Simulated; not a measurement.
# PbAuGdSi2Mn2Pd4, r2SCAN: a self-consistent calculation at fixed positions

Program: an electronic-structure code (development build), plane waves with its own PAW datasets. The cell is a stack of two films. It was generated, and needn't be a real material.

## Input

Lengths are in Å, energies in eV and positions fractional. Keys for the starting density, mixing and convergence are left out.

```yaml
crystal:
  lattice:
    - [4.475164, 0.017369, -0.153308]
    - [2.22254, -4.010699, -0.098054]
    - [-0.375672, 0.060552, 11.174513]
  atoms:
    - { symbol: Pb, position: [0.950407, 0.562042, 0.253521] }
    - { symbol: Au, position: [0.289021, 0.91697, 0.35574] }
    - { symbol: Gd, position: [0.256824, 0.928397, 0.036984] }
    - { symbol: Si, position: [0.404162, 0.443054, 0.656352] }
    - { symbol: Si, position: [0.768665, 0.736167, 0.934206] }
    - { symbol: Mn, position: [0.768266, 0.709057, 0.516464] }
    - { symbol: Mn, position: [0.07344, 0.071051, 0.806007] }
    - { symbol: Pd, position: [0.071685, 0.080277, 0.59247] }
    - { symbol: Pd, position: [0.428005, 0.4052, 0.86365] }
    - { symbol: Pd, position: [0.405113, 0.422147, 0.464149] }
    - { symbol: Pd, position: [0.807427, 0.735173, 0.749529] }
kpoints:
  mp_grid: { grid: [5, 5, 2], shift: [0.5, 0.0, 0.0] }
magnetization:
  spin_polarized: false
scf:
  occupations: { method: methfessel_paxton, width: 0.029 }
hamiltonian:
  pseudopotentials: { kind: paw }
  xc: r2scan
basis:
  ecutwfc: 500
```

## Result

- Free energy: -71447.6472 eV per cell, -6495.2407 eV per atom (its zero depends on the PAW datasets)
- Energy extrapolated to zero smearing: -71447.6471 eV per cell
- Valence electrons: 161
- k-points at the start of the run: 26
- Spin: not polarised

Electrons near each atom are the smooth valence density's integral over a sphere (radii in Å: Pb 1.40, Au 1.40, Gd 1.40, Si 1.40, Mn 1.40, Pd 1.40). The spheres may overlap, only waves up to 11 Å⁻¹ are summed, and the values aren't ionic charges.

| Atom | Electrons |
|---|---|
| Pb 1 | 12.05 |
| Au 2 | 18.06 |
| Gd 3 | 16.08 |
| Si 4 | 3.74 |
| Si 5 | 3.99 |
| Mn 6 | 14.44 |
| Mn 7 | 14.64 |
| Pd 8 | 17.42 |
| Pd 9 | 17.54 |
| Pd 10 | 17.70 |
| Pd 11 | 17.74 |

Long-wave Fourier components of the smooth valence density, as its integral over the cell times exp(-iG·r), in electrons:

| h k l | d, Å | Re | Im |
|---|---|---|---|
| 0 0 1 | 11.155 | -23.2 | 24.2 |
| 0 0 2 | 5.577 | 4.32 | 23.1 |
| 0 1 0 | 4.019 | 8.15 | 17.0 |
| 1 0 0 | 3.918 | 9.20 | -23.0 |
| 1 1 0 | 3.891 | 2.22 | -17.5 |
| 0 1 -1 | 3.795 | -2.48 | -7.44 |
| 0 1 1 | 3.768 | 13.5 | 0.73 |
| 1 0 -1 | 3.761 | 10.7 | -14.3 |
| 1 1 -1 | 3.750 | 14.6 | -5.65 |
| 0 0 3 | 3.718 | -15.7 | -5.84 |
| 1 0 1 | 3.636 | -15.8 | 1.14 |
| 1 1 1 | 3.603 | -1.92 | 5.56 |
| 1 1 -2 | 3.293 | 25.0 | -9.38 |
| 1 0 -2 | 3.291 | -34.9 | 7.76 |

This state isn't known to be the ground state.
